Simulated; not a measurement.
# O6HfNa2H6, PBE: a self-consistent calculation at fixed positions

Program: an electronic-structure code (development build), plane waves with its own PAW datasets. The cell matches entry 1522053 of the Crystallography Open Database, at 0.971 times its volume per atom.

## Input

Lengths are in Å, energies in eV and positions fractional. Keys for the starting density, mixing and convergence are left out.

```yaml
crystal:
  lattice:
    - [2.971037, 1.715329, 4.688505]
    - [-2.971037, 1.715329, 4.688505]
    - [0.0, -3.430659, 4.688505]
  atoms:
    - { symbol: O, position: [0.587, 0.866, 0.29] }
    - { symbol: O, position: [0.29, 0.587, 0.866] }
    - { symbol: O, position: [0.866, 0.29, 0.587] }
    - { symbol: O, position: [0.413, 0.134, 0.71] }
    - { symbol: O, position: [0.71, 0.413, 0.134] }
    - { symbol: O, position: [0.134, 0.71, 0.413] }
    - { symbol: Hf, position: [0.5, 0.5, 0.5] }
    - { symbol: Na, position: [0.8323, 0.8324, 0.8323] }
    - { symbol: Na, position: [0.1677, 0.1676, 0.1677] }
    - { symbol: H, position: [0.64, 0.94, 0.37] }
    - { symbol: H, position: [0.37, 0.64, 0.94] }
    - { symbol: H, position: [0.94, 0.37, 0.64] }
    - { symbol: H, position: [0.36, 0.06, 0.63] }
    - { symbol: H, position: [0.63, 0.36, 0.06] }
    - { symbol: H, position: [0.06, 0.63, 0.36] }
kpoints:
  mp_grid: { grid: [4, 4, 4], shift: [0.0, 0.0, 0.0] }
magnetization:
  spin_polarized: false
scf:
  occupations: { method: fermi_dirac }
  lower_state_search: "off"
hamiltonian:
  pseudopotentials: { kind: paw }
  xc: pbe
basis:
  ecutwfc: 420
```

## Result

- Free energy: -22203.5676 eV per cell, -1480.2378 eV per atom (its zero depends on the PAW datasets)
- Energy extrapolated to zero smearing: -22203.5676 eV per cell
- Valence electrons: 86
- k-points at the start of the run: 36
- Spin: not polarised

Electrons near each atom are the smooth valence density's integral over a sphere (radii in Å: O 0.95, Hf 1.40, Na 1.40, H 0.66). The spheres may overlap, only waves up to 11 Å⁻¹ are summed, and the values aren't ionic charges.

| Atom | Electrons |
|---|---|
| O 1 | 5.89 |
| O 2 | 5.89 |
| O 3 | 5.89 |
| O 4 | 5.89 |
| O 5 | 5.89 |
| O 6 | 5.89 |
| Hf 7 | 24.52 |
| Na 8 | 8.39 |
| Na 9 | 8.39 |
| H 10 | 1.04 |
| H 11 | 1.04 |
| H 12 | 1.04 |
| H 13 | 1.04 |
| H 14 | 1.04 |
| H 15 | 1.04 |

Long-wave Fourier components of the smooth valence density, as its integral over the cell times exp(-iG·r), in electrons:

| h k l | d, Å | Re | Im |
|---|---|---|---|
| 0 0 1 | 4.833 | -19.2 | 0.00 |
| 1 0 0 | 4.833 | -19.2 | 0.00 |
| 0 1 0 | 4.833 | -19.2 | 0.00 |
| 1 1 1 | 4.689 | -34.2 | 0.00 |
| 1 1 0 | 4.153 | 15.9 | 0.00 |
| 1 0 1 | 4.153 | 15.8 | 0.00 |
| 0 1 1 | 4.153 | 15.9 | 0.00 |
| 0 1 -1 | 2.971 | 16.9 | 0.00 |
| 1 0 -1 | 2.971 | 16.9 | 0.00 |
| 1 -1 0 | 2.971 | 16.9 | 0.00 |
| 1 1 2 | 2.903 | 7.66 | 0.00 |
| 2 1 1 | 2.903 | 7.66 | 0.00 |
| 1 2 1 | 2.903 | 7.64 | 0.00 |
| 1 1 -1 | 2.531 | -3.80 | 0.00 |

This state isn't known to be the ground state.
